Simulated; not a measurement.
# Pd3LuBEu2Cu2Ga6, PBE: a self-consistent calculation at fixed positions

Program: an electronic-structure code (development build), plane waves with its own PAW datasets. The cell is a stack of two films. It was generated, and needn't be a real material.

## Input

Lengths are in Å, energies in eV and positions fractional. Keys for the starting density, mixing and convergence are left out.

```yaml
crystal:
  lattice:
    - [4.181049, 0.078243, 0.057964]
    - [0.078243, 4.025604, 0.020691]
    - [0.212976, 0.076027, 14.746166]
  atoms:
    - { symbol: Pd, position: [0.865959, 0.858476, 0.188252] }
    - { symbol: Pd, position: [0.839519, 0.352785, 0.064057] }
    - { symbol: Pd, position: [0.348024, 0.400919, 0.19287] }
    - { symbol: Lu, position: [0.376574, 0.828755, 0.06051] }
    - { symbol: B, position: [0.912435, 0.398839, 0.194678] }
    - { symbol: Eu, position: [0.899517, 0.94439, 0.490083] }
    - { symbol: Eu, position: [0.406693, 0.395783, 0.851282] }
    - { symbol: Cu, position: [0.458262, 0.455814, 0.577143] }
    - { symbol: Cu, position: [0.928279, 0.904587, 0.933765] }
    - { symbol: Ga, position: [0.467638, 0.900219, 0.314326] }
    - { symbol: Ga, position: [0.919503, 0.435309, 0.658755] }
    - { symbol: Ga, position: [0.947523, 0.434105, 0.304955] }
    - { symbol: Ga, position: [0.467367, 0.91494, 0.683415] }
    - { symbol: Ga, position: [0.430992, 0.370499, 0.396353] }
    - { symbol: Ga, position: [0.876405, 0.920067, 0.757399] }
kpoints:
  mp_grid: { grid: [4, 5, 2], shift: [0.0, 0.5, 0.5] }
magnetization:
  spin_polarized: false
scf:
  occupations: { method: fermi_dirac }
  lower_state_search: "off"
hamiltonian:
  pseudopotentials: { kind: paw }
  xc: pbe
basis:
  ecutwfc: 420
```

## Result

- Free energy: -89274.2234 eV per cell, -5951.6149 eV per atom (its zero depends on the PAW datasets)
- Energy extrapolated to zero smearing: -89273.2978 eV per cell
- Valence electrons: 232
- k-points at the start of the run: 20
- Spin: not polarised

Electrons near each atom are the smooth valence density's integral over a sphere (radii in Å: Pd 1.40, Lu 1.40, B 1.15, Eu 1.40, Cu 1.40, Ga 1.40). The spheres may overlap, only waves up to 11 Å⁻¹ are summed, and the values aren't ionic charges.

| Atom | Electrons |
|---|---|
| Pd 1 | 18.00 |
| Pd 2 | 17.64 |
| Pd 3 | 17.99 |
| Lu 4 | 23.09 |
| B 5 | 4.46 |
| Eu 6 | 14.76 |
| Eu 7 | 14.74 |
| Cu 8 | 18.73 |
| Cu 9 | 18.53 |
| Ga 10 | 12.39 |
| Ga 11 | 12.32 |
| Ga 12 | 13.13 |
| Ga 13 | 12.51 |
| Ga 14 | 12.46 |
| Ga 15 | 12.62 |

Long-wave Fourier components of the smooth valence density, as its integral over the cell times exp(-iG·r), in electrons:

| h k l | d, Å | Re | Im |
|---|---|---|---|
| 0 0 1 | 14.741 | 15.8 | -19.3 |
| 0 0 2 | 7.371 | -4.65 | -28.2 |
| 0 0 3 | 4.914 | 7.03 | 2.28 |
| 1 0 0 | 4.178 | -8.64 | 8.67 |
| 1 0 1 | 4.049 | 7.76 | 0.39 |
| 0 1 0 | 4.023 | -3.33 | 9.85 |
| 1 0 -1 | 3.990 | 21.2 | -2.13 |
| 0 1 1 | 3.891 | 15.2 | 24.4 |
| 0 1 -1 | 3.872 | 18.1 | 7.58 |
| 0 0 4 | 3.685 | -7.78 | -5.73 |
| 1 0 2 | 3.679 | 0.68 | 6.88 |
| 1 0 -2 | 3.591 | -2.81 | -8.16 |
| 0 1 2 | 3.546 | 12.5 | 16.6 |
| 0 1 -2 | 3.517 | -0.05 | -8.96 |

This state isn't known to be the ground state.
